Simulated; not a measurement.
# Br6Ge2K2, PBE with spin-orbit coupling: a self-consistent calculation at fixed positions

Program: an electronic-structure code (development build), plane waves with its own PAW datasets. The cell is a known structure type with other elements put in, at an estimated volume. It was generated, and needn't be a real material.

## Input

Lengths are in Å, energies in eV and positions fractional. Keys for the starting density, mixing and convergence are left out.

```yaml
crystal:
  lattice:
    - [3.827554, 6.629517, 0.0]
    - [-3.827554, 6.629517, 0.0]
    - [0.0, 0.0, 6.563539]
  atoms:
    - { symbol: Br, position: [0.1614, 0.6772, 0.2715] }
    - { symbol: Br, position: [0.3228, 0.8386, 0.7715] }
    - { symbol: Br, position: [0.1614, 0.1614, 0.2715] }
    - { symbol: Br, position: [0.8386, 0.3228, 0.7715] }
    - { symbol: Br, position: [0.6772, 0.1614, 0.2715] }
    - { symbol: Br, position: [0.8386, 0.8386, 0.7715] }
    - { symbol: Ge, position: [0.0, 0.0, 0.9954] }
    - { symbol: Ge, position: [0.0, 0.0, 0.4954] }
    - { symbol: K, position: [0.3333, 0.3334, 0.75] }
    - { symbol: K, position: [0.6666, 0.6667, 0.25] }
kpoints:
  mp_grid: { grid: [3, 3, 3], shift: [0.0, 0.0, 0.0] }
magnetization:
  noncollinear: true
  spin_orbit: true
scf:
  occupations: { method: cold, width: 0.0166 }
hamiltonian:
  pseudopotentials: { kind: paw_fr }
  xc: pbe
basis:
  ecutwfc: 420
```

## Result

- Free energy: -28376.8694 eV per cell, -2837.6869 eV per atom (its zero depends on the PAW datasets)
- Energy extrapolated to zero smearing: -28376.8694 eV per cell
- Valence electrons: 88
- k-points at the start of the run: 10
- Spin: spinor wavefunctions, with every site's spin moment under 0.01 μB

Electrons near each atom are the smooth valence density's integral over a sphere (radii in Å: Br 1.40, Ge 1.40, K 1.40). The spheres may overlap, only waves up to 11 Å⁻¹ are summed, and the values aren't ionic charges.

| Atom | Electrons |
|---|---|
| Br 1 | 6.10 |
| Br 2 | 6.10 |
| Br 3 | 6.10 |
| Br 4 | 6.10 |
| Br 5 | 6.10 |
| Br 6 | 6.10 |
| Ge 7 | 12.68 |
| Ge 8 | 12.68 |
| K 9 | 7.77 |
| K 10 | 7.77 |

Long-wave Fourier components of the smooth valence density, as its integral over the cell times exp(-iG·r), in electrons:

| h k l | d, Å | Re | Im |
|---|---|---|---|
| 0 1 0 | 6.630 | 24.9 | 0.00 |
| 1 0 0 | 6.630 | 24.9 | 0.00 |
| 1 1 0 | 6.630 | 24.9 | 0.00 |
| 0 1 1 | 4.664 | 3.73 | 1.09 |
| 0 1 -1 | 4.664 | -3.73 | 1.10 |
| 1 0 1 | 4.664 | 3.73 | 1.10 |
| 1 0 -1 | 4.664 | -3.73 | 1.09 |
| 1 1 1 | 4.664 | -3.73 | -1.10 |
| 1 1 -1 | 4.664 | 3.73 | -1.10 |
| 1 -1 0 | 3.828 | 25.3 | 0.01 |
| 1 2 0 | 3.828 | 25.3 | 0.00 |
| 2 1 0 | 3.828 | 25.3 | 0.00 |
| 0 2 0 | 3.315 | 4.61 | 0.00 |
| 2 0 0 | 3.315 | 4.61 | 0.00 |

This state isn't known to be the ground state.
